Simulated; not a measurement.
# YAu, PBE: a self-consistent calculation at fixed positions

Program: an electronic-structure code (development build), plane waves with its own PAW datasets. The cell is a known structure type with other elements put in, at an estimated volume. It was generated, and needn't be a real material.

## Input

Lengths are in Å, energies in eV and positions fractional. Keys for the starting density, mixing and convergence are left out.

```yaml
crystal:
  lattice:
    - [3.558334, 0.0, 0.0]
    - [0.0, 3.558334, 0.0]
    - [0.0, 0.0, 3.558334]
  atoms:
    - { symbol: "Y", position: [0.5, 0.5, 0.5] }
    - { symbol: Au, position: [0.0, 0.0, 0.0] }
kpoints:
  mp_grid: { grid: [5, 5, 5], shift: [0.5, 0.5, 0.5] }
magnetization:
  spin_polarized: false
scf:
  occupations: { method: fermi_dirac }
  lower_state_search: "off"
hamiltonian:
  pseudopotentials: { kind: paw }
  xc: pbe
basis:
  ecutwfc: 420
```

## Result

- Free energy: -16999.6863 eV per cell, -8499.8431 eV per atom (its zero depends on the PAW datasets)
- Energy extrapolated to zero smearing: -16999.6503 eV per cell
- Valence electrons: 30
- k-points at the start of the run: 10
- Spin: not polarised

Electrons near each atom are the smooth valence density's integral over a sphere (radii in Å: Y 1.40, Au 1.40). The spheres may overlap, only waves up to 11 Å⁻¹ are summed, and the values aren't ionic charges.

| Atom | Electrons |
|---|---|
| Y 1 | 8.88 |
| Au 2 | 17.91 |

Long-wave Fourier components of the smooth valence density, as its integral over the cell times exp(-iG·r), in electrons:

| h k l | d, Å | Re | Im |
|---|---|---|---|
| 0 0 1 | 3.558 | 7.16 | 0.00 |
| 0 1 0 | 3.558 | 7.16 | 0.00 |
| 1 0 0 | 3.558 | 7.16 | 0.00 |
| 0 1 1 | 2.516 | 13.9 | 0.00 |
| 0 1 -1 | 2.516 | 13.9 | 0.00 |
| 1 0 1 | 2.516 | 13.9 | 0.00 |
| 1 0 -1 | 2.516 | 13.9 | 0.00 |
| 1 1 0 | 2.516 | 13.9 | 0.00 |
| 1 -1 0 | 2.516 | 13.9 | 0.00 |
| 1 1 1 | 2.054 | 4.20 | 0.00 |
| 1 1 -1 | 2.054 | 4.20 | 0.00 |
| 1 -1 1 | 2.054 | 4.20 | 0.00 |
| 1 -1 -1 | 2.054 | 4.20 | 0.00 |
| 0 0 2 | 1.779 | 7.76 | 0.00 |

This state isn't known to be the ground state.
